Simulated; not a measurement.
# Ca4C6Ba2H2, r2SCAN: a self-consistent calculation at fixed positions

Program: an electronic-structure code (development build), plane waves with its own PAW datasets. The cell is a known structure type with other elements put in, then strained and with its atoms displaced. It was generated, and needn't be a real material.

## Input

Lengths are in Å, energies in eV and positions fractional. Keys for the starting density, mixing and convergence are left out.

```yaml
crystal:
  lattice:
    - [7.621111, 0.123119, -0.082027]
    - [0.123119, 7.843045, 0.015049]
    - [-0.045101, 0.008274, 3.962378]
  atoms:
    - { symbol: Ca, position: [0.180333, 0.680856, 0.502751] }
    - { symbol: Ca, position: [0.319818, 0.186268, 0.500371] }
    - { symbol: Ca, position: [0.818944, 0.315807, 0.506668] }
    - { symbol: Ca, position: [0.681271, 0.817799, 0.500905] }
    - { symbol: C, position: [0.635373, 0.133061, 0.992118] }
    - { symbol: C, position: [0.864582, 0.637274, 0.998856] }
    - { symbol: C, position: [0.358482, 0.864294, 0.003391] }
    - { symbol: C, position: [0.137857, 0.362394, 0.996332] }
    - { symbol: C, position: [0.00078, 0.49493, 0.999702] }
    - { symbol: C, position: [0.502725, 0.002525, 0.007149] }
    - { symbol: Ba, position: [0.999218, 5.7e-05, 0.997439] }
    - { symbol: Ba, position: [0.500504, 0.501417, 0.99929] }
    - { symbol: H, position: [0.000235, 0.998434, 0.496463] }
    - { symbol: H, position: [0.501536, 0.500457, 0.499684] }
kpoints:
  mp_grid: { grid: [3, 3, 5], shift: [0.5, 0.5, 0.0] }
magnetization:
  spin_polarized: false
scf:
  occupations: { method: fermi_dirac }
  lower_state_search: "off"
hamiltonian:
  pseudopotentials: { kind: paw }
  xc: r2scan
basis:
  ecutwfc: 500
```

## Result

- Free energy: -20752.5684 eV per cell, -1482.3263 eV per atom (its zero depends on the PAW datasets)
- Energy extrapolated to zero smearing: -20752.5099 eV per cell
- Valence electrons: 86
- k-points at the start of the run: 23
- Spin: not polarised

Electrons near each atom are the smooth valence density's integral over a sphere (radii in Å: Ca 1.40, C 1.06, Ba 1.40, H 0.66). The spheres may overlap, only waves up to 11 Å⁻¹ are summed, and the values aren't ionic charges.

| Atom | Electrons |
|---|---|
| Ca 1 | 8.39 |
| Ca 2 | 8.39 |
| Ca 3 | 8.40 |
| Ca 4 | 8.39 |
| C 5 | 3.80 |
| C 6 | 3.74 |
| C 7 | 3.64 |
| C 8 | 3.83 |
| C 9 | 4.10 |
| C 10 | 4.00 |
| Ba 11 | 7.67 |
| Ba 12 | 7.67 |
| H 13 | 0.77 |
| H 14 | 0.77 |

Long-wave Fourier components of the smooth valence density, as its integral over the cell times exp(-iG·r), in electrons:

| h k l | d, Å | Re | Im |
|---|---|---|---|
| 0 1 0 | 7.840 | -0.04 | -0.20 |
| 1 0 0 | 7.617 | 0.05 | 0.02 |
| 1 1 0 | 5.552 | -2.23 | 0.40 |
| 1 -1 0 | 5.378 | -2.08 | 0.31 |
| 0 0 1 | 3.962 | -0.88 | 0.60 |
| 0 2 0 | 3.920 | -1.92 | 0.04 |
| 2 0 0 | 3.808 | -1.57 | -0.11 |
| 1 0 -1 | 3.547 | 0.35 | -0.36 |
| 0 1 1 | 3.542 | 0.52 | -0.20 |
| 1 2 0 | 3.532 | -8.30 | 0.43 |
| 0 1 -1 | 3.529 | -0.11 | 0.25 |
| 1 0 1 | 3.483 | -0.21 | 0.23 |
| 2 1 0 | 3.469 | 8.88 | -0.13 |
| 1 -2 0 | 3.441 | 8.04 | -0.05 |

This state isn't known to be the ground state.
